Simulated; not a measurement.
# NDy, B3LYP: a self-consistent calculation at fixed positions

Program: an electronic-structure code (development build), plane waves with its own PAW datasets. The cell is a known structure type with other elements put in, at an estimated volume. It was generated, and needn't be a real material.

## Input

Lengths are in Å, energies in eV and positions fractional. Keys for the starting density, mixing and convergence are left out.

```yaml
crystal:
  lattice:
    - [0.0, 2.499593, 2.499593]
    - [2.499593, 0.0, 2.499593]
    - [2.499593, 2.499593, 0.0]
  atoms:
    - { symbol: "N", position: [0.0, 0.0, 0.0] }
    - { symbol: Dy, position: [0.5, 0.5, 0.5], spin: 5.0 }
kpoints:
  mp_grid: { grid: [6, 6, 6], shift: [0, 0, 0] }
magnetization:
  spin_polarized: true
scf:
  occupations: { method: fermi_dirac }
hamiltonian:
  pseudopotentials: { kind: paw }
  xc: b3lyp
basis:
  ecutwfc: 420
```

## Result

- Free energy: -11007.4056 eV per cell, -5503.7028 eV per atom (its zero depends on the PAW datasets)
- Energy extrapolated to zero smearing: -11007.4055 eV per cell
- Valence electrons: 25
- k-points at the start of the run: 16
- Spin: collinear
- Total spin moment of the cell: about 5.0 μB

Electrons near each atom are the smooth valence density's integral over a sphere (radii in Å: N 1.02, Dy 1.40). The spheres may overlap, only waves up to 11 Å⁻¹ are summed, and the values aren't ionic charges. The spin moments are the program's own, from other spheres that don't overlap.

| Atom | Electrons | Spin moment, μB |
|---|---|---|
| N 1 | 4.85 | -0.04 |
| Dy 2 | 17.78 | 4.97 |

Long-wave Fourier components of the smooth valence density, as its integral over the cell times exp(-iG·r), in electrons:

| h k l | d, Å | Re | Im |
|---|---|---|---|
| 0 0 1 | 2.886 | -8.72 | 0.00 |
| 0 1 0 | 2.886 | -8.72 | 0.00 |
| 1 0 0 | 2.886 | -8.72 | 0.00 |
| 1 1 1 | 2.886 | -8.74 | 0.00 |
| 0 1 1 | 2.500 | 13.8 | 0.00 |
| 1 0 1 | 2.500 | 13.8 | 0.00 |
| 1 1 0 | 2.500 | 13.8 | 0.00 |
| 0 1 -1 | 1.768 | 8.71 | 0.00 |
| 1 0 -1 | 1.768 | 8.71 | 0.00 |
| 1 1 2 | 1.768 | 8.73 | 0.00 |
| 1 2 1 | 1.768 | 8.73 | 0.00 |
| 1 -1 0 | 1.768 | 8.71 | 0.00 |
| 2 1 1 | 1.768 | 8.73 | 0.00 |
| 0 1 2 | 1.507 | -4.48 | 0.00 |

This state isn't known to be the ground state. A hybrid can settle in a wrong state on a partly filled d or f shell, so these values are doubtful.
